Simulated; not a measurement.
# Cd2Rh2La2, PBE: a self-consistent calculation at fixed positions

Program: an electronic-structure code (development build), plane waves with its own PAW datasets. The cell is a known structure type with other elements put in, then strained and with its atoms displaced. It was generated, and needn't be a real material.

## Input

Lengths are in Å, energies in eV and positions fractional. Keys for the starting density, mixing and convergence are left out.

```yaml
crystal:
  lattice:
    - [0.014003, 4.420265, 0.053245]
    - [4.31219, 0.014003, 0.039138]
    - [2.093223, 2.122077, -7.713607]
  atoms:
    - { symbol: Cd, position: [0.029566, 0.990398, 0.993102] }
    - { symbol: Cd, position: [0.732152, 0.25363, 0.497491] }
    - { symbol: Rh, position: [0.181445, 0.173114, 0.664514] }
    - { symbol: Rh, position: [0.90609, 0.431211, 0.153006] }
    - { symbol: La, position: [0.572021, 0.590207, 0.820989] }
    - { symbol: La, position: [0.335978, 0.831272, 0.354966] }
kpoints:
  mp_grid: { grid: [4, 4, 3], shift: [0.5, 0.0, 0.0] }
magnetization:
  spin_polarized: false
scf:
  occupations: { method: fermi_dirac }
  lower_state_search: "off"
hamiltonian:
  pseudopotentials: { kind: paw }
  xc: pbe
basis:
  ecutwfc: 420
```

## Result

- Free energy: -41816.5220 eV per cell, -6969.4203 eV per atom (its zero depends on the PAW datasets)
- Energy extrapolated to zero smearing: -41816.4650 eV per cell
- Valence electrons: 96
- k-points at the start of the run: 24
- Spin: not polarised

Electrons near each atom are the smooth valence density's integral over a sphere (radii in Å: Cd 1.40, Rh 1.40, La 1.40). The spheres may overlap, only waves up to 11 Å⁻¹ are summed, and the values aren't ionic charges.

| Atom | Electrons |
|---|---|
| Cd 1 | 19.11 |
| Cd 2 | 19.08 |
| Rh 3 | 16.34 |
| Rh 4 | 16.27 |
| La 5 | 8.16 |
| La 6 | 8.15 |

Long-wave Fourier components of the smooth valence density, as its integral over the cell times exp(-iG·r), in electrons:

| h k l | d, Å | Re | Im |
|---|---|---|---|
| 0 0 1 | 7.757 | -0.73 | 2.16 |
| 1 0 0 | 4.277 | 22.0 | 5.64 |
| 1 0 1 | 4.223 | 31.0 | -10.1 |
| 0 1 0 | 4.174 | 7.47 | -23.8 |
| 0 1 1 | 4.135 | 8.62 | 26.8 |
| 0 0 2 | 3.879 | 15.4 | -11.5 |
| 1 0 -1 | 3.401 | 8.84 | 0.77 |
| 0 1 -1 | 3.341 | -2.92 | 7.73 |
| 1 0 2 | 3.320 | 8.90 | -3.63 |
| 0 1 2 | 3.283 | -2.19 | -3.88 |
| 1 1 1 | 3.095 | 0.02 | -3.55 |
| 1 -1 0 | 3.077 | -0.16 | -6.91 |
| 1 1 0 | 2.905 | 18.1 | -24.0 |
| 1 -1 -1 | 2.864 | 19.3 | -26.0 |

This state isn't known to be the ground state.
